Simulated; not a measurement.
# Au2AgPr, r2SCAN: a self-consistent calculation at fixed positions

Program: an electronic-structure code (development build), plane waves with its own PAW datasets. The cell is a known structure type with other elements put in, then strained and with its atoms displaced. It was generated, and needn't be a real material.

## Input

Lengths are in Å, energies in eV and positions fractional. Keys for the starting density, mixing and convergence are left out.

```yaml
crystal:
  lattice:
    - [-0.100281, 3.366124, 3.377933]
    - [3.479071, -0.117028, 3.39468]
    - [3.436432, 3.340232, -0.074389]
  atoms:
    - { symbol: Au, position: [0.245972, 0.250452, 0.259302] }
    - { symbol: Au, position: [0.746283, 0.752006, 0.755099] }
    - { symbol: Ag, position: [0.004428, 0.019835, 0.993927] }
    - { symbol: Pr, position: [0.507586, 0.503536, 0.499758] }
kpoints:
  mp_grid: { grid: [5, 5, 5], shift: [0.5, 0.0, 0.0] }
magnetization:
  spin_polarized: false
scf:
  occupations: { method: fermi_dirac }
  lower_state_search: standard
hamiltonian:
  pseudopotentials: { kind: paw }
  xc: r2scan
basis:
  ecutwfc: 500
```

## Result

- Free energy: -40880.5481 eV per cell, -10220.1370 eV per atom (its zero depends on the PAW datasets)
- Energy extrapolated to zero smearing: -40880.3804 eV per cell
- Valence electrons: 70
- k-points at the start of the run: 63
- Spin: not polarised

Electrons near each atom are the smooth valence density's integral over a sphere (radii in Å: Au 1.40, Ag 1.40, Pr 1.40). The spheres may overlap, only waves up to 11 Å⁻¹ are summed, and the values aren't ionic charges.

| Atom | Electrons |
|---|---|
| Au 1 | 17.96 |
| Au 2 | 17.95 |
| Ag 3 | 18.09 |
| Pr 4 | 10.47 |

Long-wave Fourier components of the smooth valence density, as its integral over the cell times exp(-iG·r), in electrons:

| h k l | d, Å | Re | Im |
|---|---|---|---|
| 0 1 0 | 4.048 | 7.20 | -1.70 |
| 1 0 0 | 4.019 | 7.22 | -0.04 |
| 0 0 1 | 3.982 | 6.80 | 0.57 |
| 1 1 1 | 3.868 | 7.35 | -1.17 |
| 0 1 1 | 3.505 | -5.80 | 0.06 |
| 1 1 0 | 3.422 | -5.89 | -3.00 |
| 1 0 1 | 3.409 | -5.70 | 0.38 |
| 1 -1 0 | 2.496 | 34.3 | 1.56 |
| 1 0 -1 | 2.470 | 33.8 | 0.43 |
| 0 1 -1 | 2.449 | 33.3 | -1.10 |
| 1 2 1 | 2.428 | 32.8 | -3.52 |
| 1 1 2 | 2.394 | 32.4 | -2.40 |
| 2 1 1 | 2.383 | 32.2 | -1.97 |
| 1 -1 -1 | 2.133 | 6.08 | 0.60 |

This state isn't known to be the ground state.
